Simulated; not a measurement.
# Co4Se8, a composed functional: a self-consistent calculation at fixed positions

Program: an electronic-structure code (development build), plane waves with its own PAW datasets. The cell is a known structure type with other elements put in, at an estimated volume. It was generated, and needn't be a real material.

## Input

Lengths are in Å, energies in eV and positions fractional. Keys for the starting density, mixing and convergence are left out.

```yaml
crystal:
  lattice:
    - [5.67677, 0.0, 0.0]
    - [0.0, 5.756165, 0.0]
    - [0.0, 0.0, 7.612033]
  atoms:
    - { symbol: Co, position: [0.0, 0.0, 0.0], spin: 3.0 }
    - { symbol: Co, position: [0.5, 0.0, 0.5], spin: 3.0 }
    - { symbol: Co, position: [0.5, 0.5, 0.0], spin: 3.0 }
    - { symbol: Co, position: [0.0, 0.5, 0.5], spin: 3.0 }
    - { symbol: Se, position: [0.39, 0.38, 0.41] }
    - { symbol: Se, position: [0.11, 0.62, 0.91] }
    - { symbol: Se, position: [0.89, 0.12, 0.59] }
    - { symbol: Se, position: [0.61, 0.88, 0.09] }
    - { symbol: Se, position: [0.61, 0.62, 0.59] }
    - { symbol: Se, position: [0.89, 0.38, 0.09] }
    - { symbol: Se, position: [0.11, 0.88, 0.41] }
    - { symbol: Se, position: [0.39, 0.12, 0.91] }
kpoints:
  mp_grid: { grid: [3, 3, 3], shift: [0.0, 0.0, 0.0] }
magnetization:
  spin_polarized: true
scf:
  occupations: { method: fermi_dirac, width: 0.0137 }
hamiltonian:
  pseudopotentials: { kind: paw }
  xc: { exchange: rpbe, correlation: lda }
basis:
  ecutwfc: 420
```

## Result

- Free energy: -64748.4513 eV per cell, -5395.7043 eV per atom (its zero depends on the PAW datasets)
- Energy extrapolated to zero smearing: -64748.4513 eV per cell
- Valence electrons: 196
- k-points at the start of the run: 8
- Spin: collinear
- Total spin moment of the cell: about 4.0 μB

Electrons near each atom are the smooth valence density's integral over a sphere (radii in Å: Co 1.39, Se 1.40). The spheres may overlap, only waves up to 11 Å⁻¹ are summed, and the values aren't ionic charges. The spin moments are the program's own, from other spheres that don't overlap.

| Atom | Electrons | Spin moment, μB |
|---|---|---|
| Co 1 | 16.59 | 1.00 |
| Co 2 | 16.59 | 1.00 |
| Co 3 | 16.59 | 1.00 |
| Co 4 | 16.59 | 1.00 |
| Se 5 | 15.17 | -0.02 |
| Se 6 | 15.17 | -0.02 |
| Se 7 | 15.17 | -0.02 |
| Se 8 | 15.17 | -0.02 |
| Se 9 | 15.17 | -0.02 |
| Se 10 | 15.17 | -0.02 |
| Se 11 | 15.17 | -0.02 |
| Se 12 | 15.17 | -0.02 |

Long-wave Fourier components of the smooth valence density, as the integral over the cell of the density times exp(-iG·r), in electrons:

| h k l | d, Å | Re | Im |
|---|---|---|---|
| 0 0 2 | 3.806 | 98.0 | 0.00 |
| 1 1 1 | 3.570 | 9.06 | 0.00 |
| 1 1 -1 | 3.570 | 9.06 | 0.00 |
| 1 -1 1 | 3.570 | 9.06 | 0.00 |
| 1 -1 -1 | 3.570 | 9.06 | 0.00 |
| 1 0 2 | 3.161 | 51.8 | 0.00 |
| 1 0 -2 | 3.161 | -51.8 | 0.00 |
| 0 2 0 | 2.878 | 54.7 | 0.00 |
| 2 0 0 | 2.838 | 64.8 | 0.00 |
| 1 1 2 | 2.771 | -39.5 | 0.00 |
| 1 1 -2 | 2.771 | 39.5 | 0.00 |
| 1 -1 2 | 2.771 | 39.5 | 0.00 |
| 1 -1 -2 | 2.771 | -39.5 | 0.00 |
| 0 2 1 | 2.692 | 43.3 | 0.00 |

A later search on this cell and these settings reached a state 2.6 meV per atom lower, so the state above isn't the ground state.
